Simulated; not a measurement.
# Yb2Sn4, PBE: a self-consistent calculation at fixed positions

Program: an electronic-structure code (development build), plane waves with its own PAW datasets. The cell is a known structure type with other elements put in, then strained and with its atoms displaced. It was generated, and needn't be a real material.

## Input

Lengths are in Å, energies in eV and positions fractional. Keys for the starting density, mixing and convergence are left out.

```yaml
crystal:
  lattice:
    - [2.405137, 4.179508, -0.034993]
    - [-2.476743, 4.22085, -0.061942]
    - [0.043558, -0.090457, 7.888906]
  atoms:
    - { symbol: Yb, position: [0.037502, 0.065714, 0.244958] }
    - { symbol: Yb, position: [0.991248, 0.021322, 0.742174] }
    - { symbol: Sn, position: [0.309807, 0.354343, 0.068816] }
    - { symbol: Sn, position: [0.681312, 0.616902, 0.517662] }
    - { symbol: Sn, position: [0.352004, 0.335386, 0.462004] }
    - { symbol: Sn, position: [0.643722, 0.696455, 0.97399] }
kpoints:
  mp_grid: { grid: [4, 4, 3], shift: [0.0, 0.5, 0.5] }
magnetization:
  spin_polarized: false
scf:
  occupations: { method: fermi_dirac }
  lower_state_search: "off"
hamiltonian:
  pseudopotentials: { kind: paw }
  xc: pbe
basis:
  ecutwfc: 420
```

## Result

- Free energy: -51687.6634 eV per cell, -8614.6106 eV per atom (its zero depends on the PAW datasets)
- Energy extrapolated to zero smearing: -51687.5644 eV per cell
- Valence electrons: 104
- k-points at the start of the run: 24
- Spin: not polarised

Electrons near each atom are the smooth valence density's integral over a sphere (radii in Å: Yb 1.40, Sn 1.40). The spheres may overlap, only waves up to 11 Å⁻¹ are summed, and the values aren't ionic charges.

| Atom | Electrons |
|---|---|
| Yb 1 | 22.14 |
| Yb 2 | 21.99 |
| Sn 3 | 12.39 |
| Sn 4 | 12.41 |
| Sn 5 | 12.42 |
| Sn 6 | 12.31 |

Long-wave Fourier components of the smooth valence density, as its integral over the cell times exp(-iG·r), in electrons:

| h k l | d, Å | Re | Im |
|---|---|---|---|
| 0 0 1 | 7.887 | -1.31 | -4.91 |
| 0 1 0 | 4.251 | 14.1 | -10.8 |
| 1 1 0 | 4.199 | 16.6 | -13.4 |
| 1 0 0 | 4.190 | 17.3 | -3.83 |
| 0 0 2 | 3.943 | -3.04 | -5.05 |
| 0 1 -1 | 3.775 | 15.5 | -0.07 |
| 1 1 -1 | 3.742 | -1.81 | -5.79 |
| 0 1 1 | 3.710 | -9.23 | 7.17 |
| 1 0 -1 | 3.703 | 13.2 | -3.91 |
| 1 0 1 | 3.697 | -12.9 | -0.22 |
| 1 1 1 | 3.672 | -5.36 | 5.13 |
| 0 1 -2 | 2.922 | -42.1 | 11.0 |
| 1 1 -2 | 2.908 | -42.0 | 9.74 |
| 1 0 -2 | 2.875 | -42.0 | 8.68 |

This state isn't known to be the ground state.
